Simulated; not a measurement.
# S4Cu2Sc2, r2SCAN: a self-consistent calculation at fixed positions

Program: an electronic-structure code (development build), plane waves with its own PAW datasets. The cell is a slab in vacuum. It was generated, and needn't be a real material.

## Input

Lengths are in Å, energies in eV and positions fractional. Keys for the starting density, mixing and convergence are left out.

```yaml
crystal:
  lattice:
    - [3.556164, 0.0, 0.0]
    - [0.053926, -6.039715, 0.0]
    - [0.0, 0.0, 22.41252404]
  atoms:
    - { symbol: S, position: [0.443437, 0.766987, 0.43246347] }
    - { symbol: S, position: [0.000345, 0.7492, 0.57608694] }
    - { symbol: S, position: [0.923153, 0.249344, 0.47964583] }
    - { symbol: S, position: [0.475272, 0.217153, 0.62074776] }
    - { symbol: Cu, position: [0.441797, 0.398777, 0.42385325] }
    - { symbol: Cu, position: [0.99466, 0.388644, 0.57714735] }
    - { symbol: Sc, position: [0.917789, 0.990603, 0.37925224] }
    - { symbol: Sc, position: [0.425291, 0.97396, 0.5283972] }
kpoints:
  mp_grid: { grid: [5, 3, 1], shift: [0.0, 0.5, 0.0] }
magnetization:
  spin_polarized: false
scf:
  occupations: { method: fermi_dirac }
  lower_state_search: "off"
hamiltonian:
  pseudopotentials: { kind: paw }
  xc: r2scan
efield:
  axis: 3
  dipole_correction: true
basis:
  ecutwfc: 500
```

## Result

- Free energy: -21172.9637 eV per cell, -2646.6205 eV per atom (its zero depends on the PAW datasets)
- Energy extrapolated to zero smearing: -21172.8731 eV per cell
- Valence electrons: 84
- k-points at the start of the run: 8
- Spin: not polarised

Electrons near each atom are the smooth valence density's integral over a sphere (radii in Å: S 1.32, Cu 1.40, Sc 1.40). The spheres may overlap, only waves up to 11 Å⁻¹ are summed, and the values aren't ionic charges.

| Atom | Electrons |
|---|---|
| S 1 | 5.51 |
| S 2 | 5.45 |
| S 3 | 5.49 |
| S 4 | 5.27 |
| Cu 5 | 18.55 |
| Cu 6 | 18.81 |
| Sc 7 | 9.38 |
| Sc 8 | 9.73 |

Long-wave Fourier components of the smooth valence density, as its integral over the cell times exp(-iG·r), in electrons:

| h k l | d, Å | Re | Im |
|---|---|---|---|
| 0 0 1 | 22.413 | -72.8 | -1.74 |
| 0 0 2 | 11.206 | 44.3 | 1.97 |
| 0 0 3 | 7.471 | -10.4 | -0.29 |
| 0 1 0 | 6.040 | -7.90 | -19.6 |
| 0 1 1 | 5.832 | 10.6 | 13.0 |
| 0 1 -1 | 5.832 | 4.92 | 20.6 |
| 0 0 4 | 5.603 | -17.0 | -2.52 |
| 0 1 2 | 5.317 | -10.0 | -5.05 |
| 0 1 -2 | 5.317 | -2.67 | -14.2 |
| 0 1 3 | 4.697 | 3.85 | -0.27 |
| 0 1 -3 | 4.697 | 0.01 | 2.39 |
| 0 0 5 | 4.482 | 31.4 | 5.14 |
| 0 1 4 | 4.108 | 7.48 | 1.66 |
| 0 1 -4 | 4.108 | 4.74 | 10.5 |

This state isn't known to be the ground state.
